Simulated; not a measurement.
# NaO3Fe2, PBE: a self-consistent calculation at fixed positions

Program: an electronic-structure code (development build), plane waves with its own PAW datasets. The cell is strained, with displaced atoms. It was generated, and needn't be a real material.

## Input

Lengths are in Å, energies in eV and positions fractional. Keys for the starting density, mixing and convergence are left out.

```yaml
crystal:
  lattice:
    - [3.217223, -0.034091, -0.004523]
    - [-1.638135, 2.643545, -0.013482]
    - [-0.011546, -0.046404, 8.161381]
  atoms:
    - { symbol: Na, position: [0.012061, 0.97304, 0.505995], spin: 0.0 }
    - { symbol: O, position: [0.383689, 0.744909, 0.660421], spin: 0.0 }
    - { symbol: O, position: [0.692301, 0.349483, 0.327199], spin: 0.0 }
    - { symbol: O, position: [0.061448, 0.052323, 0.994659], spin: 0.0 }
    - { symbol: Fe, position: [0.310837, 0.680839, 0.167314], spin: 4.0 }
    - { symbol: Fe, position: [0.735643, 0.34776, 0.826393], spin: -4.0 }
kpoints:
  mp_grid: { grid: [7, 7, 3], shift: [0.0, 0.5, 0.0] }
magnetization:
  spin_polarized: true
  magnetic_field: 65.18
scf:
  occupations: { method: fermi_dirac }
hamiltonian:
  pseudopotentials: { kind: paw }
  xc: pbe
basis:
  ecutwfc: 420
```

## Result

- Free energy: -12148.3302 eV per cell, -2024.7217 eV per atom (its zero depends on the PAW datasets)
- Energy extrapolated to zero smearing: -12148.2657 eV per cell
- Valence electrons: 59
- k-points at the start of the run: 74
- Spin: collinear
- Total spin moment of the cell: about 0.0 μB

Electrons near each atom are the smooth valence density's integral over a sphere (radii in Å: Na 1.40, O 0.95, Fe 1.40). The spheres may overlap, only waves up to 11 Å⁻¹ are summed, and the values aren't ionic charges. The spin moments are the program's own, from other spheres that don't overlap.

| Atom | Electrons | Spin moment, μB |
|---|---|---|
| Na 1 | 8.76 | 0.00 |
| O 2 | 5.58 | -0.37 |
| O 3 | 5.56 | 0.39 |
| O 4 | 5.58 | 0.00 |
| Fe 5 | 15.10 | 3.56 |
| Fe 6 | 15.11 | -3.50 |

Long-wave Fourier components of the smooth valence density, as its integral over the cell times exp(-iG·r), in electrons:

| h k l | d, Å | Re | Im |
|---|---|---|---|
| 0 0 1 | 8.161 | 5.84 | 0.57 |
| 0 0 2 | 4.080 | -6.58 | -1.17 |
| 1 -1 0 | 2.770 | -10.2 | -1.23 |
| 0 0 3 | 2.720 | -15.1 | 0.86 |
| 1 0 0 | 2.717 | 0.72 | -0.21 |
| 1 -1 1 | 2.626 | 0.13 | 1.14 |
| 0 1 0 | 2.626 | -2.82 | 1.46 |
| 1 -1 -1 | 2.620 | -13.8 | 2.59 |
| 1 0 -1 | 2.584 | 9.10 | -2.94 |
| 1 0 1 | 2.571 | -14.3 | 0.24 |
| 0 1 -1 | 2.508 | -15.3 | -2.97 |
| 0 1 1 | 2.491 | 3.07 | -1.37 |
| 1 -1 2 | 2.296 | 34.5 | -1.15 |
| 1 -1 -2 | 2.288 | 2.96 | -1.03 |

This state isn't known to be the ground state.
